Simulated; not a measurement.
# Ir4Zr2, PBE with spin-orbit coupling: a self-consistent calculation at fixed positions

Program: an electronic-structure code (development build), plane waves with its own PAW datasets. The cell is a known structure type with other elements put in, at an estimated volume. It was generated, and needn't be a real material.

## Input

Lengths are in Å, energies in eV and positions fractional. Keys for the starting density, mixing and convergence are left out.

```yaml
crystal:
  lattice:
    - [0.0, 3.553201, 3.553201]
    - [3.553201, 0.0, 3.553201]
    - [3.553201, 3.553201, 0.0]
  atoms:
    - { symbol: Ir, position: [0.625, 0.625, 0.625] }
    - { symbol: Ir, position: [0.125, 0.625, 0.625] }
    - { symbol: Ir, position: [0.625, 0.625, 0.125] }
    - { symbol: Ir, position: [0.625, 0.125, 0.625] }
    - { symbol: Zr, position: [0.0, 0.0, 0.0] }
    - { symbol: Zr, position: [0.25, 0.25, 0.25] }
kpoints:
  mp_grid: { grid: [5, 5, 5], shift: [0.0, 0.0, 0.0] }
magnetization:
  noncollinear: true
  spin_orbit: true
scf:
  occupations: { method: fermi_dirac }
hamiltonian:
  pseudopotentials: { kind: paw_fr }
  xc: pbe
basis:
  ecutwfc: 420
```

## Result

- Free energy: -56240.8786 eV per cell, -9373.4798 eV per atom (its zero depends on the PAW datasets)
- Energy extrapolated to zero smearing: -56240.8022 eV per cell
- Valence electrons: 92
- k-points at the start of the run: 10
- Spin: spinor wavefunctions, with every site's spin moment under 0.01 μB

Electrons near each atom are the smooth valence density's integral over a sphere (radii in Å: Ir 1.40, Zr 1.40). The spheres may overlap, only waves up to 11 Å⁻¹ are summed, and the values aren't ionic charges.

| Atom | Electrons |
|---|---|
| Ir 1 | 16.67 |
| Ir 2 | 16.67 |
| Ir 3 | 16.67 |
| Ir 4 | 16.67 |
| Zr 5 | 10.27 |
| Zr 6 | 10.27 |

Long-wave Fourier components of the smooth valence density, as its integral over the cell times exp(-iG·r), in electrons:

| h k l | d, Å | Re | Im |
|---|---|---|---|
| 1 1 1 | 4.103 | -9.84 | -9.84 |
| 0 1 0 | 4.103 | -9.84 | 9.84 |
| 1 0 0 | 4.103 | -9.84 | 9.84 |
| 0 0 1 | 4.103 | -9.84 | 9.84 |
| 0 1 -1 | 2.513 | 9.23 | 0.00 |
| 1 0 -1 | 2.513 | 9.23 | 0.00 |
| 1 1 2 | 2.513 | 9.23 | 0.00 |
| 1 2 1 | 2.513 | 9.23 | 0.00 |
| 1 -1 0 | 2.513 | 9.23 | 0.00 |
| 2 1 1 | 2.513 | 9.23 | 0.00 |
| 1 2 2 | 2.143 | 12.7 | -12.7 |
| 2 1 2 | 2.143 | 12.7 | -12.7 |
| 0 2 1 | 2.143 | 12.7 | 12.7 |
| 2 0 1 | 2.143 | 12.7 | 12.7 |

This state isn't known to be the ground state.
